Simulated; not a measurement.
# Ge4Ca2Cr4, r2SCAN: a self-consistent calculation at fixed positions

Program: an electronic-structure code (development build), plane waves with its own PAW datasets. The cell is a known structure type with other elements put in, then strained and with its atoms displaced. It was generated, and needn't be a real material.

## Input

Lengths are in Å, energies in eV and positions fractional. Keys for the starting density, mixing and convergence are left out.

```yaml
crystal:
  lattice:
    - [4.155895, -0.011221, 0.03699]
    - [-0.011221, 4.074583, 0.009168]
    - [0.091279, 0.022622, 10.080342]
  atoms:
    - { symbol: Ge, position: [0.229762, 0.24641, 0.376702] }
    - { symbol: Ge, position: [0.742255, 0.767869, 0.63233] }
    - { symbol: Ca, position: [0.249316, 0.268696, 0.748405] }
    - { symbol: Ca, position: [0.751946, 0.739484, 0.253644] }
    - { symbol: Cr, position: [0.238671, 0.247184, 0.10629] }
    - { symbol: Cr, position: [0.739978, 0.752986, 0.88821] }
    - { symbol: Ge, position: [0.759928, 0.245457, 0.992057] }
    - { symbol: Ge, position: [0.251517, 0.777069, 0.004925] }
    - { symbol: Cr, position: [0.744485, 0.264805, 0.498135] }
    - { symbol: Cr, position: [0.248155, 0.751913, 0.498767] }
kpoints:
  mp_grid: { grid: [4, 5, 2], shift: [0.0, 0.0, 0.0] }
magnetization:
  spin_polarized: false
scf:
  occupations: { method: fermi_dirac }
  lower_state_search: "off"
hamiltonian:
  pseudopotentials: { kind: paw }
  xc: r2scan
basis:
  ecutwfc: 500
```

## Result

- Free energy: -34381.9457 eV per cell, -3438.1946 eV per atom (its zero depends on the PAW datasets)
- Energy extrapolated to zero smearing: -34381.6614 eV per cell
- Valence electrons: 132
- k-points at the start of the run: 22
- Spin: not polarised

Electrons near each atom are the smooth valence density's integral over a sphere (radii in Å: Ge 1.40, Ca 1.40, Cr 1.40). The spheres may overlap, only waves up to 11 Å⁻¹ are summed, and the values aren't ionic charges.

| Atom | Electrons |
|---|---|
| Ge 1 | 13.47 |
| Ge 2 | 13.38 |
| Ca 3 | 8.54 |
| Ca 4 | 8.52 |
| Cr 5 | 13.78 |
| Cr 6 | 13.76 |
| Ge 7 | 13.58 |
| Ge 8 | 13.62 |
| Cr 9 | 13.54 |
| Cr 10 | 13.54 |

Long-wave Fourier components of the smooth valence density, as its integral over the cell times exp(-iG·r), in electrons:

| h k l | d, Å | Re | Im |
|---|---|---|---|
| 0 0 1 | 10.079 | 1.78 | 0.89 |
| 0 0 2 | 5.040 | 36.3 | 1.35 |
| 1 0 0 | 4.155 | 1.45 | 0.05 |
| 0 1 0 | 4.074 | 1.98 | -0.15 |
| 1 0 1 | 3.866 | -16.7 | -2.29 |
| 1 0 -1 | 3.818 | 17.2 | 2.38 |
| 0 1 1 | 3.784 | -12.9 | 0.34 |
| 0 1 -1 | 3.772 | 17.6 | -0.39 |
| 0 0 3 | 3.360 | 6.97 | -1.84 |
| 1 0 2 | 3.235 | -0.96 | -1.36 |
| 1 0 -2 | 3.178 | 1.63 | -2.39 |
| 0 1 2 | 3.176 | 4.37 | -2.91 |
| 0 1 -2 | 3.161 | 0.13 | -0.90 |
| 1 -1 0 | 2.917 | 10.9 | 1.99 |

This state isn't known to be the ground state.
